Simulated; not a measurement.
# Ca4Co4N8, PBE +U: a self-consistent calculation at fixed positions

Program: an electronic-structure code (development build), plane waves with its own PAW datasets. The cell is a known structure type with other elements put in, at an estimated volume. It was generated, and needn't be a real material.

## Input

Lengths are in Å, energies in eV and positions fractional. Keys for the starting density, mixing and convergence are left out.

```yaml
crystal:
  lattice:
    - [3.87969539, 0.0, 0.0]
    - [0.0, 3.56096196, 0.0]
    - [0.0, 0.0, 14.86653164]
  atoms:
    - { symbol: Ca, position: [0.25, 0.75, 0.4245], spin: 0.0 }
    - { symbol: Ca, position: [0.25, 0.75, 0.9245], spin: 0.0 }
    - { symbol: Ca, position: [0.75, 0.25, 0.0755], spin: 0.0 }
    - { symbol: Ca, position: [0.75, 0.25, 0.5755], spin: 0.0 }
    - { symbol: Co, position: [0.25, 0.75, 0.207], spin: 3.0 }
    - { symbol: Co, position: [0.25, 0.75, 0.707], spin: 3.0 }
    - { symbol: Co, position: [0.75, 0.25, 0.293], spin: 3.0 }
    - { symbol: Co, position: [0.75, 0.25, 0.793], spin: 3.0 }
    - { symbol: "N", position: [0.25, 0.25, 0.26275], spin: 0.0 }
    - { symbol: "N", position: [0.25, 0.25, 0.76275], spin: 0.0 }
    - { symbol: "N", position: [0.75, 0.75, 0.23725], spin: 0.0 }
    - { symbol: "N", position: [0.75, 0.75, 0.73725], spin: 0.0 }
    - { symbol: "N", position: [0.25, 0.75, 0.0816], spin: 0.0 }
    - { symbol: "N", position: [0.25, 0.75, 0.5816], spin: 0.0 }
    - { symbol: "N", position: [0.75, 0.25, 0.4184], spin: 0.0 }
    - { symbol: "N", position: [0.75, 0.25, 0.9184], spin: 0.0 }
kpoints:
  mp_grid: { grid: [5, 5, 2], shift: [0.5, 0.5, 0.0] }
magnetization:
  spin_polarized: true
scf:
  occupations: { method: gaussian, width: 0.0365 }
hamiltonian:
  pseudopotentials: { kind: paw }
  xc: pbe
  hubbard:
    projectors: all-electron-ortho-atomic
    sites: [{ species: Co, l: d, u_eff: 2.83 }]
basis:
  ecutwfc: 420
```

## Result

- Free energy: -30838.3065 eV per cell, -1927.3942 eV per atom (its zero depends on the PAW datasets)
- Energy extrapolated to zero smearing: -30838.3043 eV per cell
- Valence electrons: 148
- k-points at the start of the run: 26 (the crystal's symmetry wasn't imposed)
- Spin: collinear
- Total spin moment of the cell: about 7.2 μB

Electrons near each atom are the smooth valence density's integral over a sphere (radii in Å: Ca 1.40, Co 1.39, N 1.02). The spheres may overlap, only waves up to 11 Å⁻¹ are summed, and the values aren't ionic charges. The spin moments are the program's own, from other spheres that don't overlap.

| Atom | Electrons | Spin moment, μB |
|---|---|---|
| Ca 1 | 8.53 | 0.02 |
| Ca 2 | 8.53 | 0.02 |
| Ca 3 | 8.53 | 0.02 |
| Ca 4 | 8.53 | 0.02 |
| Co 5 | 17.45 | 1.42 |
| Co 6 | 17.45 | 1.42 |
| Co 7 | 17.45 | 1.42 |
| Co 8 | 17.45 | 1.42 |
| N 9 | 4.80 | -0.12 |
| N 10 | 4.80 | -0.12 |
| N 11 | 4.80 | -0.12 |
| N 12 | 4.80 | -0.12 |
| N 13 | 4.73 | 0.20 |
| N 14 | 4.73 | 0.20 |
| N 15 | 4.73 | 0.20 |
| N 16 | 4.73 | 0.20 |

Long-wave Fourier components of the smooth valence density, as its integral over the cell times exp(-iG·r), in electrons:

| h k l | d, Å | Re | Im |
|---|---|---|---|
| 0 0 2 | 7.433 | -43.0 | 0.00 |
| 0 0 4 | 3.717 | 24.7 | 0.00 |
| 1 0 2 | 3.439 | -17.8 | 0.00 |
| 1 0 -2 | 3.439 | 17.8 | 0.00 |
| 0 1 2 | 3.212 | 22.0 | 0.00 |
| 0 1 -2 | 3.212 | -22.0 | 0.00 |
| 1 0 4 | 2.684 | 45.9 | 0.00 |
| 1 0 -4 | 2.684 | -45.9 | 0.00 |
| 1 1 0 | 2.623 | 66.4 | 0.00 |
| 1 -1 0 | 2.623 | -66.4 | 0.00 |
| 0 1 4 | 2.571 | -52.3 | 0.00 |
| 0 1 -4 | 2.571 | 52.3 | 0.00 |
| 0 0 6 | 2.478 | -37.1 | 0.00 |
| 1 1 2 | 2.474 | -10.4 | 0.00 |

This state isn't known to be the ground state.
